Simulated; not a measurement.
# Eu4Hf4, r2SCAN: a self-consistent calculation at fixed positions

Program: an electronic-structure code (development build), plane waves with its own PAW datasets. The cell is a known structure type with other elements put in, at an estimated volume. It was generated, and needn't be a real material.

## Input

Lengths are in Å, energies in eV and positions fractional. Keys for the starting density, mixing and convergence are left out.

```yaml
crystal:
  lattice:
    - [8.07259986, 0.0, 0.0]
    - [0.0, 4.78510247, 0.0]
    - [0.0, 0.0, 6.28571997]
  atoms:
    - { symbol: Eu, position: [0.179, 0.25, 0.135] }
    - { symbol: Eu, position: [0.321, 0.75, 0.635] }
    - { symbol: Eu, position: [0.679, 0.25, 0.365] }
    - { symbol: Eu, position: [0.821, 0.75, 0.865] }
    - { symbol: Hf, position: [0.056, 0.25, 0.62] }
    - { symbol: Hf, position: [0.444, 0.75, 0.12] }
    - { symbol: Hf, position: [0.556, 0.25, 0.88] }
    - { symbol: Hf, position: [0.944, 0.75, 0.38] }
kpoints:
  mp_grid: { grid: [3, 4, 3], shift: [0.5, 0.0, 0.0] }
magnetization:
  spin_polarized: false
scf:
  occupations: { method: cold, width: 0.0617 }
  lower_state_search: standard
hamiltonian:
  pseudopotentials: { kind: paw }
  xc: r2scan
basis:
  ecutwfc: 500
```

## Result

- Free energy: -98018.2878 eV per cell, -12252.2860 eV per atom (its zero depends on the PAW datasets)
- Energy extrapolated to zero smearing: -98018.2823 eV per cell
- Valence electrons: 172
- k-points at the start of the run: 12
- Spin: not polarised

Electrons near each atom are the smooth valence density's integral over a sphere (radii in Å: Eu 1.40, Hf 1.40). The spheres may overlap, only waves up to 11 Å⁻¹ are summed, and the values aren't ionic charges.

| Atom | Electrons |
|---|---|
| Eu 1 | 14.71 |
| Eu 2 | 14.71 |
| Eu 3 | 14.71 |
| Eu 4 | 14.71 |
| Hf 5 | 23.96 |
| Hf 6 | 23.96 |
| Hf 7 | 23.96 |
| Hf 8 | 23.96 |

Long-wave Fourier components of the smooth valence density, as its integral over the cell times exp(-iG·r), in electrons:

| h k l | d, Å | Re | Im |
|---|---|---|---|
| 1 0 1 | 4.960 | -45.3 | 0.00 |
| 1 0 -1 | 4.960 | -45.3 | 0.00 |
| 2 0 0 | 4.036 | 32.2 | 0.00 |
| 0 1 1 | 3.807 | 19.6 | 0.00 |
| 0 1 -1 | 3.807 | -19.6 | 0.00 |
| 1 1 1 | 3.444 | -6.58 | 0.00 |
| 1 1 -1 | 3.444 | -6.58 | 0.00 |
| 1 -1 1 | 3.444 | 6.58 | 0.00 |
| 1 -1 -1 | 3.444 | 6.58 | 0.00 |
| 2 0 1 | 3.396 | 8.09 | 0.00 |
| 2 0 -1 | 3.396 | -8.09 | 0.00 |
| 0 0 2 | 3.143 | -0.13 | 0.00 |
| 2 1 0 | 3.085 | -75.7 | 0.00 |
| 2 -1 0 | 3.085 | 75.7 | 0.00 |

This state isn't known to be the ground state.
